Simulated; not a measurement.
# Br2CaAl2, PBE: a self-consistent calculation at fixed positions

Program: an electronic-structure code (development build), plane waves with its own PAW datasets. The cell is a known structure type with other elements put in, then strained and with its atoms displaced. It was generated, and needn't be a real material.

## Input

Lengths are in Å, energies in eV and positions fractional. Keys for the starting density, mixing and convergence are left out.

```yaml
crystal:
  lattice:
    - [-0.042844, 4.641327, 0.021177]
    - [4.690876, -0.042844, -0.008425]
    - [2.334862, 2.271978, -6.101669]
  atoms:
    - { symbol: Br, position: [0.402176, 0.388564, 0.218296] }
    - { symbol: Br, position: [0.603328, 0.621643, 0.772756] }
    - { symbol: Ca, position: [0.045252, 0.008598, 0.978225] }
    - { symbol: Al, position: [0.7786, 0.316678, 0.495692] }
    - { symbol: Al, position: [0.263618, 0.710824, 0.517625] }
kpoints:
  mp_grid: { grid: [4, 4, 3], shift: [0.5, 0.5, 0.5] }
magnetization:
  spin_polarized: false
scf:
  occupations: { method: fermi_dirac }
  lower_state_search: "off"
hamiltonian:
  pseudopotentials: { kind: paw }
  xc: pbe
basis:
  ecutwfc: 420
```

## Result

- Free energy: -8457.5749 eV per cell, -1691.5150 eV per atom (its zero depends on the PAW datasets)
- Energy extrapolated to zero smearing: -8457.5310 eV per cell
- Valence electrons: 30
- k-points at the start of the run: 24
- Spin: not polarised

Electrons near each atom are the smooth valence density's integral over a sphere (radii in Å: Br 1.40, Ca 1.40, Al 1.40). The spheres may overlap, only waves up to 11 Å⁻¹ are summed, and the values aren't ionic charges.

| Atom | Electrons |
|---|---|
| Br 1 | 6.12 |
| Br 2 | 6.17 |
| Ca 3 | 8.27 |
| Al 4 | 1.80 |
| Al 5 | 1.81 |

Long-wave Fourier components of the smooth valence density, as its integral over the cell times exp(-iG·r), in electrons:

| h k l | d, Å | Re | Im |
|---|---|---|---|
| 0 0 1 | 6.108 | 5.93 | 1.34 |
| 0 1 1 | 4.384 | 0.60 | 0.57 |
| 0 1 0 | 4.374 | -0.63 | -0.12 |
| 1 0 0 | 4.351 | -0.44 | -1.92 |
| 1 0 1 | 4.325 | 0.47 | -1.10 |
| 1 -1 0 | 3.329 | 11.3 | -1.23 |
| 1 1 1 | 3.269 | 11.3 | -1.02 |
| 0 1 2 | 3.080 | 8.02 | 1.35 |
| 1 0 -1 | 3.074 | 7.55 | -2.46 |
| 0 1 -1 | 3.070 | 8.93 | -1.29 |
| 0 0 2 | 3.054 | 0.69 | 1.07 |
| 1 0 2 | 3.047 | 8.74 | 0.07 |
| 1 -1 -1 | 2.934 | 7.47 | -1.96 |
| 1 -1 1 | 2.913 | 6.47 | -0.56 |

This state isn't known to be the ground state.
